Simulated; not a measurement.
# Mn2O8BaNi2, PBE +U: a self-consistent calculation at fixed positions

Program: an electronic-structure code (development build), plane waves with its own PAW datasets. The cell is a known structure type with other elements put in, at an estimated volume. It was generated, and needn't be a real material.

## Input

Lengths are in Å, energies in eV and positions fractional. Keys for the starting density, mixing and convergence are left out.

```yaml
crystal:
  lattice:
    - [2.54119203, 4.40146236, 0.0]
    - [-2.54119203, 4.40146236, 0.0]
    - [0.0, -2.93431161, 7.52739667]
  atoms:
    - { symbol: Mn, position: [0.42458, 0.42458, 0.27374] }
    - { symbol: Mn, position: [0.57542, 0.57542, 0.72626] }
    - { symbol: O, position: [0.34994, 0.34994, 0.04982] }
    - { symbol: O, position: [0.65006, 0.65006, 0.95018] }
    - { symbol: Ba, position: [0.0, 0.0, 0.0] }
    - { symbol: O, position: [0.87865, 0.56535, 0.65895] }
    - { symbol: O, position: [0.21495, 0.87865, 0.65895] }
    - { symbol: O, position: [0.56535, 0.21495, 0.65895] }
    - { symbol: O, position: [0.12135, 0.43465, 0.34105] }
    - { symbol: O, position: [0.78505, 0.12135, 0.34105] }
    - { symbol: O, position: [0.43465, 0.78505, 0.34105] }
    - { symbol: Ni, position: [0.16957, 0.16957, 0.50871] }
    - { symbol: Ni, position: [0.83043, 0.83043, 0.49129] }
kpoints:
  mp_grid: { grid: [4, 4, 3], shift: [0.0, 0.0, 0.0] }
magnetization:
  spin_polarized: true
scf:
  occupations: { method: fermi_dirac }
hamiltonian:
  pseudopotentials: { kind: paw }
  xc: pbe
  hubbard:
    projectors: all-electron-ortho-atomic
    sites:
      - { species: Mn, l: d, u_eff: 2.24 }
      - { species: Ni, l: d, u_eff: 2.46 }
basis:
  ecutwfc: 420
```

## Result

- Free energy: -29960.9223 eV per cell, -2304.6863 eV per atom (its zero depends on the PAW datasets)
- Energy extrapolated to zero smearing: -29960.9208 eV per cell
- Valence electrons: 124
- k-points at the start of the run: 26
- Spin: collinear
- Total spin moment of the cell: about 0.0 μB

Electrons near each atom are the smooth valence density's integral over a sphere (radii in Å: Mn 1.40, O 0.95, Ba 1.40, Ni 1.38). The spheres may overlap, only waves up to 11 Å⁻¹ are summed, and the values aren't ionic charges. The spin moments are the program's own, from other spheres that don't overlap.

| Atom | Electrons | Spin moment, μB |
|---|---|---|
| Mn 1 | 16.55 | 1.44 |
| Mn 2 | 16.55 | 1.44 |
| O 3 | 5.62 | 0.00 |
| O 4 | 5.62 | 0.00 |
| Ba 5 | 7.29 | 0.00 |
| O 6 | 5.67 | -0.06 |
| O 7 | 5.67 | -0.06 |
| O 8 | 5.67 | -0.06 |
| O 9 | 5.67 | -0.06 |
| O 10 | 5.67 | -0.06 |
| O 11 | 5.67 | -0.06 |
| Ni 12 | 17.54 | -1.54 |
| Ni 13 | 17.54 | -1.54 |

Long-wave Fourier components of the smooth valence density, as its integral over the cell times exp(-iG·r), in electrons:

| h k l | d, Å | Re | Im |
|---|---|---|---|
| 0 0 1 | 7.527 | -37.6 | 0.00 |
| 1 1 -1 | 4.320 | -6.93 | 0.00 |
| 0 1 0 | 4.320 | -6.93 | 0.00 |
| 1 0 0 | 4.320 | -6.93 | 0.00 |
| 1 1 0 | 4.101 | 0.68 | 0.00 |
| 0 1 -1 | 4.101 | 0.67 | 0.00 |
| 1 0 -1 | 4.101 | 0.67 | 0.00 |
| 0 0 2 | 3.764 | 7.84 | 0.00 |
| 1 1 -2 | 3.471 | -24.0 | 0.00 |
| 0 1 1 | 3.471 | -24.0 | 0.00 |
| 1 0 1 | 3.471 | -24.0 | 0.00 |
| 1 1 1 | 3.152 | 33.5 | 0.00 |
| 0 1 -2 | 3.152 | 33.5 | 0.00 |
| 1 0 -2 | 3.152 | 33.5 | 0.00 |

This state isn't known to be the ground state.
